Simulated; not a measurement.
# Ni2F4Li2Mn2O4, r2SCAN: a self-consistent calculation at fixed positions

Program: an electronic-structure code (development build), plane waves with its own PAW datasets. The cell is a stack of two films. It was generated, and needn't be a real material.

## Input

Lengths are in Å, energies in eV and positions fractional. Keys for the starting density, mixing and convergence are left out.

```yaml
crystal:
  lattice:
    - [4.709436, 0.0116, -0.181949]
    - [-0.007425, -3.040024, 0.05256]
    - [-0.432328, -0.195096, 11.330946]
  atoms:
    - { symbol: Ni, position: [0.659359, 0.906041, 0.412405] }
    - { symbol: Ni, position: [0.157116, 0.408534, 0.176278] }
    - { symbol: F, position: [0.980144, 0.945306, 0.088231] }
    - { symbol: F, position: [0.870109, 0.357984, 0.320849] }
    - { symbol: F, position: [0.357031, 0.881367, 0.260258] }
    - { symbol: F, position: [0.467632, 0.369742, 0.04886] }
    - { symbol: Li, position: [0.101218, 0.619941, 0.530358] }
    - { symbol: Li, position: [0.567506, 0.158578, 0.895553] }
    - { symbol: Mn, position: [0.094831, 0.605805, 0.78575] }
    - { symbol: Mn, position: [0.586003, 0.10583, 0.637356] }
    - { symbol: O, position: [0.632136, 0.614927, 0.547797] }
    - { symbol: O, position: [0.110171, 0.145472, 0.897988] }
    - { symbol: O, position: [0.609185, 0.63797, 0.772829] }
    - { symbol: O, position: [0.094066, 0.083868, 0.672606] }
kpoints:
  mp_grid: { grid: [4, 6, 2], shift: [0.0, 0.5, 0.0] }
magnetization:
  spin_polarized: false
scf:
  occupations: { method: methfessel_paxton, width: 0.0873 }
  lower_state_search: "off"
hamiltonian:
  pseudopotentials: { kind: paw }
  xc: r2scan
basis:
  ecutwfc: 500
```

## Result

- Free energy: -25417.8098 eV per cell, -1815.5578 eV per atom (its zero depends on the PAW datasets)
- Energy extrapolated to zero smearing: -25417.8098 eV per cell
- Valence electrons: 124
- k-points at the start of the run: 24
- Spin: not polarised

Electrons near each atom are the smooth valence density's integral over a sphere (radii in Å: Ni 1.38, F 0.96, Li 1.40, Mn 1.40, O 0.95). The spheres may overlap, only waves up to 11 Å⁻¹ are summed, and the values aren't ionic charges.

| Atom | Electrons |
|---|---|
| Ni 1 | 17.83 |
| Ni 2 | 17.48 |
| F 3 | 6.66 |
| F 4 | 6.69 |
| F 5 | 6.71 |
| F 6 | 6.63 |
| Li 7 | 2.71 |
| Li 8 | 3.10 |
| Mn 9 | 14.85 |
| Mn 10 | 15.02 |
| O 11 | 5.82 |
| O 12 | 5.52 |
| O 13 | 5.61 |
| O 14 | 5.67 |

Long-wave Fourier components of the smooth valence density, as its integral over the cell times exp(-iG·r), in electrons:

| h k l | d, Å | Re | Im |
|---|---|---|---|
| 0 0 1 | 11.301 | -7.48 | -0.01 |
| 0 0 2 | 5.650 | -17.9 | -8.94 |
| 1 0 0 | 4.699 | 0.58 | -0.51 |
| 1 0 -1 | 4.462 | 22.0 | -25.0 |
| 1 0 1 | 4.226 | 14.6 | -29.3 |
| 0 0 3 | 3.767 | -4.88 | -12.1 |
| 1 0 -2 | 3.757 | -1.62 | 19.0 |
| 1 0 2 | 3.484 | -29.5 | 18.1 |
| 1 0 -3 | 3.055 | -27.8 | 21.5 |
| 0 1 0 | 3.039 | 2.10 | -2.20 |
| 0 1 1 | 2.960 | -18.1 | -9.72 |
| 0 1 -1 | 2.910 | -10.6 | -12.7 |
| 1 0 3 | 2.835 | -4.40 | 14.3 |
| 0 0 4 | 2.825 | -12.4 | 2.22 |

This state isn't known to be the ground state.
